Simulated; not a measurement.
# ThTi2O6, PBEsol: a self-consistent calculation at fixed positions

Program: an electronic-structure code (development build), plane waves with its own PAW datasets. The cell matches entry 9006639 of the Crystallography Open Database, at 1.021 times its volume per atom.

## Input

Lengths are in Å, energies in eV and positions fractional. Keys for the starting density, mixing and convergence are left out.

```yaml
crystal:
  lattice:
    - [0.0, 3.849697, 0.0]
    - [4.941525, -1.924848, 0.0]
    - [-1.528167, 1.924848, -6.203734]
  atoms:
    - { symbol: Th, position: [0.0, 0.0, 0.0] }
    - { symbol: Ti, position: [0.8236, 0.2524, 0.6052] }
    - { symbol: Ti, position: [0.1764, 0.7476, 0.3948] }
    - { symbol: O, position: [0.98, 0.645, 0.685] }
    - { symbol: O, position: [0.02, 0.355, 0.315] }
    - { symbol: O, position: [0.66, 0.205, 0.885] }
    - { symbol: O, position: [0.34, 0.795, 0.115] }
    - { symbol: O, position: [0.283, 0.156, 0.59] }
    - { symbol: O, position: [0.717, 0.844, 0.41] }
kpoints:
  mp_grid: { grid: [5, 4, 3], shift: [0.0, 0.5, 0.0] }
magnetization:
  spin_polarized: false
scf:
  occupations: { method: fermi_dirac, width: 0.0544 }
  lower_state_search: "off"
hamiltonian:
  pseudopotentials: { kind: paw }
  xc: pbesol
basis:
  ecutwfc: 420
```

## Result

- Free energy: -21384.1332 eV per cell, -2376.0148 eV per atom (its zero depends on the PAW datasets)
- Energy extrapolated to zero smearing: -21384.1332 eV per cell
- Valence electrons: 72
- k-points at the start of the run: 30
- Spin: not polarised

Electrons near each atom are the smooth valence density's integral over a sphere (radii in Å: Th 1.40, Ti 1.40, O 0.95). The spheres may overlap, only waves up to 11 Å⁻¹ are summed, and the values aren't ionic charges.

| Atom | Electrons |
|---|---|
| Th 1 | 8.59 |
| Ti 2 | 11.98 |
| Ti 3 | 11.98 |
| O 4 | 5.74 |
| O 5 | 5.74 |
| O 6 | 5.73 |
| O 7 | 5.73 |
| O 8 | 5.71 |
| O 9 | 5.71 |

Long-wave Fourier components of the smooth valence density, as its integral over the cell times exp(-iG·r), in electrons:

| h k l | d, Å | Re | Im |
|---|---|---|---|
| 0 0 1 | 6.204 | -13.0 | 0.00 |
| 0 1 0 | 4.798 | 9.41 | 0.00 |
| 0 1 -1 | 4.330 | -8.07 | 0.00 |
| 1 0 0 | 3.518 | 14.6 | 0.00 |
| 1 -1 1 | 3.518 | 14.6 | 0.00 |
| 0 1 1 | 3.420 | 18.0 | 0.00 |
| 1 0 1 | 3.355 | -16.7 | 0.00 |
| 1 -1 0 | 3.355 | -16.7 | 0.00 |
| 0 0 2 | 3.102 | 6.44 | 0.00 |
| 0 1 -2 | 2.946 | 16.5 | 0.00 |
| 1 -1 2 | 2.831 | 2.06 | 0.00 |
| 1 0 -1 | 2.831 | 2.06 | 0.00 |
| 1 0 2 | 2.592 | -4.80 | 0.00 |
| 1 -1 -1 | 2.592 | -4.80 | 0.00 |

This state isn't known to be the ground state.
